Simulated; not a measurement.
# Pb6U2, PBE: a self-consistent calculation at fixed positions

Program: an electronic-structure code (development build), plane waves with its own PAW datasets. The cell matches entry 1538056 of the Crystallography Open Database, at 1.048 times its volume per atom.

## Input

Lengths are in Å, energies in eV and positions fractional. Keys for the starting density, mixing and convergence are left out.

```yaml
crystal:
  lattice:
    - [4.85859517, 4.85859517, 0.0]
    - [4.85859517, -4.85859517, 0.0]
    - [0.0, 0.0, 4.85859517]
  atoms:
    - { symbol: Pb, position: [0.25, 0.75, 0.5] }
    - { symbol: Pb, position: [0.75, 0.25, 0.5] }
    - { symbol: Pb, position: [0.25, 0.25, 0.5] }
    - { symbol: Pb, position: [0.75, 0.75, 0.5] }
    - { symbol: Pb, position: [0.0, 0.5, 0.0] }
    - { symbol: Pb, position: [0.5, 0.0, 0.0] }
    - { symbol: U, position: [0.0, 0.0, 0.0], spin: 2.0 }
    - { symbol: U, position: [0.5, 0.5, 0.0], spin: -2.0 }
kpoints:
  mp_grid: { grid: [3, 3, 4], shift: [0.5, 0.5, 0.0] }
magnetization:
  spin_polarized: true
scf:
  occupations: { method: gaussian, width: 0.0215 }
hamiltonian:
  pseudopotentials: { kind: paw }
  xc: pbe
basis:
  ecutwfc: 420
```

## Result

- Free energy: -99618.5340 eV per cell, -12452.3168 eV per atom (its zero depends on the PAW datasets)
- Energy extrapolated to zero smearing: -99618.5338 eV per cell
- Valence electrons: 112
- k-points at the start of the run: 19 (the crystal's symmetry wasn't imposed)
- Spin: collinear
- Total spin moment of the cell: about 0.0 μB

Electrons near each atom are the smooth valence density's integral over a sphere (radii in Å: Pb 1.40, U 1.40). The spheres may overlap, only waves up to 11 Å⁻¹ are summed, and the values aren't ionic charges. The spin moments are the program's own, from other spheres that don't overlap.

| Atom | Electrons | Spin moment, μB |
|---|---|---|
| Pb 1 | 12.08 | 0.00 |
| Pb 2 | 12.08 | 0.00 |
| Pb 3 | 12.08 | 0.00 |
| Pb 4 | 12.08 | 0.00 |
| Pb 5 | 12.08 | 0.00 |
| Pb 6 | 12.08 | 0.00 |
| U 7 | 10.85 | 2.57 |
| U 8 | 10.85 | -2.57 |

Long-wave Fourier components of the smooth valence density, as the integral over the cell of the density times exp(-iG·r), in electrons:

| h k l | d, Å | Re | Im |
|---|---|---|---|
| 0 0 1 | 4.859 | -2.53 | 0.00 |
| 1 1 0 | 4.859 | -2.50 | 0.00 |
| 1 -1 0 | 4.859 | -2.50 | 0.00 |
| 0 2 0 | 3.436 | -3.79 | 0.00 |
| 1 1 1 | 3.436 | -3.81 | 0.00 |
| 1 1 -1 | 3.436 | -3.81 | 0.00 |
| 1 -1 1 | 3.436 | -3.81 | 0.00 |
| 1 -1 -1 | 3.436 | -3.81 | 0.00 |
| 2 0 0 | 3.436 | -3.79 | 0.00 |
| 1 2 0 | 3.073 | -0.02 | 0.00 |
| 1 -2 0 | 3.073 | 0.02 | 0.00 |
| 2 1 0 | 3.073 | -0.02 | 0.00 |
| 2 -1 0 | 3.073 | 0.02 | 0.00 |
| 0 2 1 | 2.805 | 51.4 | 0.00 |

This state isn't known to be the ground state. An open f shell has many self-consistent states, and a run often ends in a higher one.
